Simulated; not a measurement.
# TiSe, PBE +U: a self-consistent calculation at fixed positions

Program: an electronic-structure code (development build), plane waves with its own PAW datasets. The cell is a known structure type with other elements put in, at an estimated volume. It was generated, and needn't be a real material.

## Input

Lengths are in Å, energies in eV and positions fractional. Keys for the starting density, mixing and convergence are left out.

```yaml
crystal:
  lattice:
    - [0.0, 2.71436309, 2.71436309]
    - [2.71436309, 0.0, 2.71436309]
    - [2.71436309, 2.71436309, 0.0]
  atoms:
    - { symbol: Ti, position: [0.0, 0.0, 0.0], spin: 2.0 }
    - { symbol: Se, position: [0.5, 0.5, 0.5] }
kpoints:
  mp_grid: { grid: [6, 6, 6], shift: [0.0, 0.0, 0.0] }
magnetization:
  spin_polarized: true
scf:
  occupations: { method: gaussian, width: 0.0764 }
hamiltonian:
  pseudopotentials: { kind: paw }
  xc: pbe
  hubbard:
    projectors: all-electron-ortho-atomic
    sites: [{ species: Ti, l: d, u_eff: 6.1 }]
basis:
  ecutwfc: 420
```

## Result

- Free energy: -7967.6224 eV per cell, -3983.8112 eV per atom (its zero depends on the PAW datasets)
- Energy extrapolated to zero smearing: -7967.6224 eV per cell
- Valence electrons: 28
- k-points at the start of the run: 112 (the crystal's symmetry wasn't imposed)
- Spin: collinear
- Total spin moment of the cell: about 2.0 μB

Electrons near each atom are the smooth valence density's integral over a sphere (radii in Å: Ti 1.40, Se 1.40). The spheres may overlap, only waves up to 11 Å⁻¹ are summed, and the values aren't ionic charges. The spin moments are the program's own, from other spheres that don't overlap.

| Atom | Electrons | Spin moment, μB |
|---|---|---|
| Ti 1 | 10.72 | 1.65 |
| Se 2 | 15.32 | -0.01 |

Eigenvalues of the Hubbard occupation matrices (spin up; spin down):

- Ti 1 3d: 0.04 0.13 0.13 0.99 0.99; 0.03 0.03 0.03 0.12 0.12

Long-wave Fourier components of the smooth valence density, as the integral over the cell of the density times exp(-iG·r), in electrons:

| h k l | d, Å | Re | Im |
|---|---|---|---|
| 0 0 1 | 3.134 | -3.76 | 0.00 |
| 0 1 0 | 3.134 | -3.70 | 0.00 |
| 1 0 0 | 3.134 | -3.76 | 0.00 |
| 1 1 1 | 3.134 | -3.76 | 0.00 |
| 0 1 1 | 2.714 | 16.9 | 0.00 |
| 1 0 1 | 2.714 | 16.9 | 0.00 |
| 1 1 0 | 2.714 | 16.9 | 0.00 |
| 0 1 -1 | 1.919 | 12.2 | 0.00 |
| 1 0 -1 | 1.919 | 12.0 | 0.00 |
| 1 1 2 | 1.919 | 12.0 | 0.00 |
| 1 2 1 | 1.919 | 12.2 | 0.00 |
| 1 -1 0 | 1.919 | 12.2 | 0.00 |
| 2 1 1 | 1.919 | 12.0 | 0.00 |
| 0 1 2 | 1.637 | -2.69 | 0.00 |

This state isn't known to be the ground state.
